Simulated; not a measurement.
# S2Si2Co2, LDA with spin-orbit coupling: a self-consistent calculation at fixed positions

Program: an electronic-structure code (development build), plane waves with its own PAW datasets. The cell is a known structure type with other elements put in, at an estimated volume. It was generated, and needn't be a real material.

## Input

Lengths are in Å, energies in eV and positions fractional. Keys for the starting density, mixing and convergence are left out.

```yaml
crystal:
  lattice:
    - [3.40923109, 0.0, 0.0]
    - [0.0, 3.40923109, 0.0]
    - [0.0, 0.0, 7.748691]
  atoms:
    - { symbol: S, position: [0.0, 0.5, 0.622] }
    - { symbol: S, position: [0.5, 0.0, 0.378] }
    - { symbol: Si, position: [0.0, 0.0, 0.0] }
    - { symbol: Si, position: [0.5, 0.5, 0.0] }
    - { symbol: Co, position: [0.0, 0.5, 0.2725], spin: 3, spin_axis: [0.0, 0.0, 1.0] }
    - { symbol: Co, position: [0.5, 0.0, 0.7275], spin: -3, spin_axis: [0.0, 0.0, 1.0] }
kpoints:
  mp_grid: { grid: [5, 5, 3], shift: [0.5, 0.5, 0.0] }
magnetization:
  noncollinear: true
  spin_orbit: true
scf:
  occupations: { method: fermi_dirac }
hamiltonian:
  pseudopotentials: { kind: paw_fr }
  xc: lda
basis:
  ecutwfc: 420
```

## Result

- Free energy: -13080.8710 eV per cell, -2180.1452 eV per atom (its zero depends on the PAW datasets)
- Energy extrapolated to zero smearing: -13080.7801 eV per cell
- Valence electrons: 54
- k-points at the start of the run: 13
- Spin: spinor wavefunctions
- Total spin moment of the cell: about (0.0, 0.0, 0.0) μB

Electrons near each atom are the smooth valence density's integral over a sphere (radii in Å: S 1.32, Si 1.40, Co 1.39). The spheres may overlap, only waves up to 11 Å⁻¹ are summed, and the values aren't ionic charges. The spin moments are the program's own, under a smooth weight round each atom that overlaps its neighbours', so an atom can show some of a neighbour's spin and they needn't add up to the total.

| Atom | Electrons | Spin moment (x, y, z), μB |
|---|---|---|
| S 1 | 5.14 | 0.00, 0.00, -0.02 |
| S 2 | 5.14 | 0.00, 0.00, 0.02 |
| Si 3 | 3.58 | 0.00, 0.00, 0.00 |
| Si 4 | 3.58 | 0.00, 0.00, 0.00 |
| Co 5 | 16.43 | 0.00, 0.00, 0.72 |
| Co 6 | 16.43 | 0.00, 0.00, -0.72 |

Long-wave Fourier components of the smooth valence density, as its integral over the cell times exp(-iG·r), in electrons:

| h k l | d, Å | Re | Im |
|---|---|---|---|
| 0 0 1 | 7.749 | -5.58 | 0.00 |
| 0 0 2 | 3.874 | -23.0 | 0.00 |
| 0 1 1 | 3.120 | 0.00 | 21.6 |
| 0 1 -1 | 3.120 | 0.00 | -21.6 |
| 1 0 1 | 3.120 | 0.00 | -21.6 |
| 1 0 -1 | 3.120 | 0.00 | 21.6 |
| 0 0 3 | 2.583 | 13.3 | 0.00 |
| 0 1 2 | 2.559 | 0.00 | -2.68 |
| 0 1 -2 | 2.559 | 0.00 | 2.68 |
| 1 0 2 | 2.559 | 0.00 | 2.68 |
| 1 0 -2 | 2.559 | 0.00 | -2.68 |
| 1 1 0 | 2.411 | -24.4 | 0.00 |
| 1 -1 0 | 2.411 | -24.4 | 0.00 |
| 1 1 1 | 2.302 | 5.52 | 0.00 |

This state isn't known to be the ground state.
